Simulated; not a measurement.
# CrFe3, r2SCAN: a self-consistent calculation at fixed positions

Program: an electronic-structure code (development build), plane waves with its own PAW datasets. The cell is a known structure type with other elements put in, at an estimated volume. It was generated, and needn't be a real material.

## Input

Lengths are in Å, energies in eV and positions fractional. Keys for the starting density, mixing and convergence are left out.

```yaml
crystal:
  lattice:
    - [3.60231714, 0.0, 0.0]
    - [0.0, 3.60231714, 0.0]
    - [0.0, 0.0, 3.60231714]
  atoms:
    - { symbol: Cr, position: [0.0, 0.0, 0.0] }
    - { symbol: Fe, position: [0.0, 0.5, 0.5] }
    - { symbol: Fe, position: [0.5, 0.0, 0.5] }
    - { symbol: Fe, position: [0.5, 0.5, 0.0] }
kpoints:
  mp_grid: { grid: [5, 5, 5], shift: [0.0, 0.0, 0.0] }
magnetization:
  spin_polarized: false
scf:
  occupations: { method: methfessel_paxton, width: 0.1006 }
  lower_state_search: "off"
hamiltonian:
  pseudopotentials: { kind: paw }
  xc: r2scan
basis:
  ecutwfc: 500
```

## Result

- Free energy: -16837.3692 eV per cell, -4209.3423 eV per atom (its zero depends on the PAW datasets)
- Energy extrapolated to zero smearing: -16837.3677 eV per cell
- Valence electrons: 62
- k-points at the start of the run: 10
- Spin: not polarised

Electrons near each atom are the smooth valence density's integral over a sphere (radii in Å: Cr 1.40, Fe 1.40). The spheres may overlap, only waves up to 11 Å⁻¹ are summed, and the values aren't ionic charges.

| Atom | Electrons |
|---|---|
| Cr 1 | 13.68 |
| Fe 2 | 16.03 |
| Fe 3 | 16.03 |
| Fe 4 | 16.03 |

Long-wave Fourier components of the smooth valence density, as its integral over the cell times exp(-iG·r), in electrons:

| h k l | d, Å | Re | Im |
|---|---|---|---|
| 0 0 1 | 3.602 | -2.14 | 0.00 |
| 0 1 0 | 3.602 | -2.14 | 0.00 |
| 1 0 0 | 3.602 | -2.14 | 0.00 |
| 0 1 1 | 2.547 | -2.03 | 0.00 |
| 0 1 -1 | 2.547 | -2.03 | 0.00 |
| 1 0 1 | 2.547 | -2.03 | 0.00 |
| 1 0 -1 | 2.547 | -2.03 | 0.00 |
| 1 1 0 | 2.547 | -2.03 | 0.00 |
| 1 -1 0 | 2.547 | -2.03 | 0.00 |
| 1 1 1 | 2.080 | 32.8 | 0.00 |
| 1 1 -1 | 2.080 | 32.8 | 0.00 |
| 1 -1 1 | 2.080 | 32.8 | 0.00 |
| 1 -1 -1 | 2.080 | 32.8 | 0.00 |
| 0 0 2 | 1.801 | 28.1 | 0.00 |

This state isn't known to be the ground state.
